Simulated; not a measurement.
# Br2I4N2Li12, r2SCAN: a self-consistent calculation at fixed positions

Program: an electronic-structure code (development build), plane waves with its own PAW datasets. The cell is a slab in vacuum. It was generated, and needn't be a real material.

## Input

Lengths are in Å, energies in eV and positions fractional. Keys for the starting density, mixing and convergence are left out.

```yaml
crystal:
  lattice:
    - [6.335131, 0.0, 0.0]
    - [-3.138658, 5.767997, 0.0]
    - [0.0, 0.0, 19.54279]
  atoms:
    - { symbol: Br, position: [0.158738, 0.868359, 0.112016] }
    - { symbol: Br, position: [0.49921, 0.498648, 0.398098] }
    - { symbol: I, position: [0.788999, 0.204592, 0.039644] }
    - { symbol: I, position: [0.144168, 0.847907, 0.331006] }
    - { symbol: I, position: [0.498601, 0.525823, 0.190245] }
    - { symbol: I, position: [0.837654, 0.154781, 0.469855] }
    - { symbol: "N", position: [0.798672, 0.162483, 0.257887] }
    - { symbol: "N", position: [0.182196, 0.844797, 0.533967] }
    - { symbol: Li, position: [0.723397, 0.629761, 0.018915] }
    - { symbol: Li, position: [0.062022, 0.292507, 0.312714] }
    - { symbol: Li, position: [0.929429, 0.059198, 0.198708] }
    - { symbol: Li, position: [0.311585, 0.744387, 0.48284] }
    - { symbol: Li, position: [0.583949, 0.085457, 0.203541] }
    - { symbol: Li, position: [0.919068, 0.714032, 0.490338] }
    - { symbol: Li, position: [0.333752, 0.645724, 0.026155] }
    - { symbol: Li, position: [0.71796, 0.308942, 0.302657] }
    - { symbol: Li, position: [0.961811, 0.429376, 0.209747] }
    - { symbol: Li, position: [0.308641, 0.098453, 0.488152] }
    - { symbol: Li, position: [0.35517, 0.280977, 0.027053] }
    - { symbol: Li, position: [0.695454, 0.913156, 0.313887] }
kpoints:
  mp_grid: { grid: [3, 3, 1], shift: [0.0, 0.0, 0.0] }
magnetization:
  spin_polarized: false
scf:
  occupations: { method: fermi_dirac }
  lower_state_search: "off"
hamiltonian:
  pseudopotentials: { kind: paw }
  xc: r2scan
basis:
  ecutwfc: 500
```

## Result

- Free energy: -38940.0582 eV per cell, -1947.0029 eV per atom (its zero depends on the PAW datasets)
- Energy extrapolated to zero smearing: -38939.8524 eV per cell
- Valence electrons: 128
- k-points at the start of the run: 5
- Spin: not polarised

Electrons near each atom are the smooth valence density's integral over a sphere (radii in Å: Br 1.40, I 1.40, N 1.02, Li 1.40). The spheres may overlap, only waves up to 11 Å⁻¹ are summed, and the values aren't ionic charges.

| Atom | Electrons |
|---|---|
| Br 1 | 6.11 |
| Br 2 | 6.11 |
| I 3 | 15.10 |
| I 4 | 15.11 |
| I 5 | 15.10 |
| I 6 | 15.10 |
| N 7 | 5.17 |
| N 8 | 4.69 |
| Li 9 | 2.42 |
| Li 10 | 3.14 |
| Li 11 | 3.36 |
| Li 12 | 3.59 |
| Li 13 | 3.81 |
| Li 14 | 3.32 |
| Li 15 | 2.44 |
| Li 16 | 4.04 |
| Li 17 | 3.17 |
| Li 18 | 3.29 |
| Li 19 | 2.45 |
| Li 20 | 3.10 |

Long-wave Fourier components of the smooth valence density, as its integral over the cell times exp(-iG·r), in electrons:

| h k l | d, Å | Re | Im |
|---|---|---|---|
| 0 0 1 | 19.543 | -8.63 | -68.6 |
| 0 0 2 | 9.771 | 14.2 | -0.89 |
| 0 0 3 | 6.514 | -3.76 | -10.9 |
| 0 1 0 | 5.768 | 10.3 | -9.89 |
| 1 0 0 | 5.565 | 6.99 | 12.2 |
| 1 -1 0 | 5.541 | -12.0 | 5.39 |
| 0 1 1 | 5.532 | -14.8 | -8.77 |
| 0 1 -1 | 5.532 | -12.0 | -9.18 |
| 1 0 1 | 5.352 | -8.33 | 9.69 |
| 1 0 -1 | 5.352 | -16.1 | 7.73 |
| 1 -1 1 | 5.331 | 2.77 | 3.19 |
| 1 -1 -1 | 5.331 | 1.32 | 5.52 |
| 0 1 2 | 4.967 | 7.20 | -4.23 |
| 0 1 -2 | 4.967 | 15.7 | -20.4 |

This state isn't known to be the ground state.
